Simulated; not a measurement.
# Rh2Ga4Li2, PBE: a self-consistent calculation at fixed positions

Program: an electronic-structure code (development build), plane waves with its own PAW datasets. The cell is strained, with displaced atoms. It was generated, and needn't be a real material.

## Input

Lengths are in Å, energies in eV and positions fractional. Keys for the starting density, mixing and convergence are left out.

```yaml
crystal:
  lattice:
    - [-3.048716, -0.053108, 3.071487]
    - [3.016056, -0.042659, 3.038827]
    - [0.010449, 6.062277, -0.095768]
  atoms:
    - { symbol: Rh, position: [0.993459, 0.997815, 0.493097] }
    - { symbol: Rh, position: [0.494439, 0.512362, 0.003548] }
    - { symbol: Ga, position: [0.999825, 0.501571, 0.25898] }
    - { symbol: Ga, position: [0.482677, 0.004124, 0.746466] }
    - { symbol: Ga, position: [0.999555, 0.500023, 0.75479] }
    - { symbol: Ga, position: [0.512331, 0.001597, 0.25036] }
    - { symbol: Li, position: [0.011585, 0.01947, 0.990946] }
    - { symbol: Li, position: [0.51569, 0.507617, 0.500773] }
kpoints:
  mp_grid: { grid: [4, 4, 3], shift: [0.5, 0.5, 0.5] }
magnetization:
  spin_polarized: false
scf:
  occupations: { method: fermi_dirac }
  lower_state_search: "off"
hamiltonian:
  pseudopotentials: { kind: paw }
  xc: pbe
basis:
  ecutwfc: 420
```

## Result

- Free energy: -28351.5069 eV per cell, -3543.9384 eV per atom (its zero depends on the PAW datasets)
- Energy extrapolated to zero smearing: -28351.4372 eV per cell
- Valence electrons: 92
- k-points at the start of the run: 24
- Spin: not polarised

Electrons near each atom are the smooth valence density's integral over a sphere (radii in Å: Rh 1.40, Ga 1.40, Li 1.40). The spheres may overlap, only waves up to 11 Å⁻¹ are summed, and the values aren't ionic charges.

| Atom | Electrons |
|---|---|
| Rh 1 | 16.47 |
| Rh 2 | 16.43 |
| Ga 3 | 12.15 |
| Ga 4 | 12.12 |
| Ga 5 | 12.12 |
| Ga 6 | 12.16 |
| Li 7 | 3.12 |
| Li 8 | 3.16 |

Long-wave Fourier components of the smooth valence density, as its integral over the cell times exp(-iG·r), in electrons:

| h k l | d, Å | Re | Im |
|---|---|---|---|
| 0 0 1 | 6.060 | -0.59 | -0.83 |
| 1 0 0 | 4.327 | 0.10 | -0.15 |
| 0 1 0 | 4.281 | 0.02 | 0.79 |
| 1 0 -1 | 3.563 | -22.1 | -1.17 |
| 0 1 -1 | 3.529 | -20.4 | 0.59 |
| 1 0 1 | 3.481 | -18.1 | -1.37 |
| 0 1 1 | 3.464 | -19.5 | 0.25 |
| 1 1 0 | 3.054 | -11.0 | -0.43 |
| 1 -1 0 | 3.032 | -11.0 | 0.78 |
| 0 0 2 | 3.030 | -11.0 | 1.88 |
| 1 1 -1 | 2.762 | -1.19 | -0.50 |
| 1 -1 -1 | 2.715 | -1.32 | 1.53 |
| 1 -1 1 | 2.708 | 2.07 | 0.57 |
| 1 1 1 | 2.693 | 2.02 | -1.57 |

This state isn't known to be the ground state.
